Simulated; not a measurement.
# Ge2Fe2Dy, PBE: a self-consistent calculation at fixed positions

Program: an electronic-structure code (development build), plane waves with its own PAW datasets. The cell is strained, with displaced atoms. It was generated, and needn't be a real material.

## Input

Lengths are in Å, energies in eV and positions fractional. Keys for the starting density, mixing and convergence are left out.

```yaml
crystal:
  lattice:
    - [-0.013206, 4.000389, 0.025023]
    - [3.976473, -0.013206, 0.020429]
    - [1.954661, 1.960553, -5.324983]
  atoms:
    - { symbol: Ge, position: [0.352022, 0.339168, 0.254467] }
    - { symbol: Ge, position: [0.64183, 0.658059, 0.734889] }
    - { symbol: Fe, position: [0.778603, 0.296408, 0.457218] }
    - { symbol: Fe, position: [0.204737, 0.746391, 0.527085] }
    - { symbol: Dy, position: [0.912942, 0.969554, 0.015286] }
kpoints:
  mp_grid: { grid: [5, 5, 4], shift: [0.0, 0.0, 0.0] }
magnetization:
  spin_polarized: false
scf:
  occupations: { method: fermi_dirac }
  lower_state_search: "off"
hamiltonian:
  pseudopotentials: { kind: paw }
  xc: pbe
basis:
  ecutwfc: 420
```

## Result

- Free energy: -28153.9194 eV per cell, -5630.7839 eV per atom (its zero depends on the PAW datasets)
- Energy extrapolated to zero smearing: -28153.4584 eV per cell
- Valence electrons: 80
- k-points at the start of the run: 51
- Spin: not polarised

Electrons near each atom are the smooth valence density's integral over a sphere (radii in Å: Ge 1.40, Fe 1.40, Dy 1.40). The spheres may overlap, only waves up to 11 Å⁻¹ are summed, and the values aren't ionic charges.

| Atom | Electrons |
|---|---|
| Ge 1 | 13.41 |
| Ge 2 | 13.37 |
| Fe 3 | 15.95 |
| Fe 4 | 15.97 |
| Dy 5 | 17.90 |

Long-wave Fourier components of the smooth valence density, as its integral over the cell times exp(-iG·r), in electrons:

| h k l | d, Å | Re | Im |
|---|---|---|---|
| 0 0 1 | 5.347 | -12.6 | -3.05 |
| 1 0 0 | 3.762 | 5.08 | 7.68 |
| 0 1 0 | 3.740 | -1.42 | 3.22 |
| 1 0 1 | 3.731 | -3.47 | 5.48 |
| 0 1 1 | 3.715 | -4.67 | 0.80 |
| 1 -1 0 | 2.829 | 8.31 | 0.30 |
| 1 1 1 | 2.811 | 5.80 | 9.06 |
| 1 0 -1 | 2.678 | 14.8 | 6.75 |
| 0 0 2 | 2.674 | 12.5 | -1.51 |
| 0 1 -1 | 2.668 | 34.6 | 1.45 |
| 1 0 2 | 2.645 | 19.1 | 4.45 |
| 0 1 2 | 2.641 | 28.7 | 0.66 |
| 1 1 0 | 2.504 | 21.0 | 5.67 |
| 1 -1 -1 | 2.503 | 29.6 | 7.44 |

This state isn't known to be the ground state.
